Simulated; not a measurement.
# Ga4Cl4Te4, r2SCAN: a self-consistent calculation at fixed positions

Program: an electronic-structure code (development build), plane waves with its own PAW datasets. The cell is strained, with displaced atoms. It was generated, and needn't be a real material.

## Input

Lengths are in Å, energies in eV and positions fractional. Keys for the starting density, mixing and convergence are left out.

```yaml
crystal:
  lattice:
    - [5.579096, -0.062006, -0.024643]
    - [-0.153277, 13.862182, -0.083858]
    - [-0.017189, -0.023663, 4.044884]
  atoms:
    - { symbol: Ga, position: [0.010367, 0.310677, 0.990094] }
    - { symbol: Ga, position: [0.988646, 0.685087, 0.995503] }
    - { symbol: Ga, position: [0.523006, 0.184083, 0.499409] }
    - { symbol: Ga, position: [0.47441, 0.815455, 0.515498] }
    - { symbol: Cl, position: [0.25588, 0.425164, 0.979654] }
    - { symbol: Cl, position: [0.74586, 0.569233, 0.982671] }
    - { symbol: Cl, position: [0.767766, 0.076367, 0.491935] }
    - { symbol: Cl, position: [0.239563, 0.928445, 0.507238] }
    - { symbol: Te, position: [0.237117, 0.159077, 0.003585] }
    - { symbol: Te, position: [0.753936, 0.844237, 0.993097] }
    - { symbol: Te, position: [0.75632, 0.343755, 0.500611] }
    - { symbol: Te, position: [0.263982, 0.655139, 0.495651] }
kpoints:
  mp_grid: { grid: [3, 2, 5], shift: [0.5, 0.5, 0.0] }
magnetization:
  spin_polarized: false
scf:
  occupations: { method: fermi_dirac }
  lower_state_search: "off"
hamiltonian:
  pseudopotentials: { kind: paw }
  xc: r2scan
basis:
  ecutwfc: 500
```

## Result

- Free energy: -47483.4904 eV per cell, -3956.9575 eV per atom (its zero depends on the PAW datasets)
- Energy extrapolated to zero smearing: -47483.4904 eV per cell
- Valence electrons: 144
- k-points at the start of the run: 15
- Spin: not polarised

Electrons near each atom are the smooth valence density's integral over a sphere (radii in Å: Ga 1.40, Cl 1.28, Te 1.40). The spheres may overlap, only waves up to 11 Å⁻¹ are summed, and the values aren't ionic charges.

| Atom | Electrons |
|---|---|
| Ga 1 | 12.54 |
| Ga 2 | 12.37 |
| Ga 3 | 12.44 |
| Ga 4 | 12.47 |
| Cl 5 | 6.34 |
| Cl 6 | 6.32 |
| Cl 7 | 6.35 |
| Cl 8 | 6.33 |
| Te 9 | 14.28 |
| Te 10 | 14.25 |
| Te 11 | 14.29 |
| Te 12 | 14.26 |

Long-wave Fourier components of the smooth valence density, as its integral over the cell times exp(-iG·r), in electrons:

| h k l | d, Å | Re | Im |
|---|---|---|---|
| 0 1 0 | 13.859 | 0.07 | -0.75 |
| 0 2 0 | 6.929 | -39.6 | -0.26 |
| 1 0 0 | 5.578 | 1.63 | -0.07 |
| 1 -1 0 | 5.215 | -16.7 | 2.21 |
| 1 1 0 | 5.135 | -13.4 | -2.18 |
| 0 3 0 | 4.620 | -0.95 | 1.53 |
| 1 -2 0 | 4.393 | 24.4 | 0.18 |
| 1 2 0 | 4.299 | -25.4 | 0.63 |
| 0 0 1 | 4.045 | -0.02 | 2.98 |
| 0 1 -1 | 3.895 | -6.24 | 0.52 |
| 0 1 1 | 3.870 | -8.39 | -0.84 |
| 1 -3 0 | 3.597 | 34.9 | -0.77 |
| 1 3 0 | 3.520 | 34.9 | -0.14 |
| 0 2 -1 | 3.511 | 1.53 | 0.86 |

This state isn't known to be the ground state.
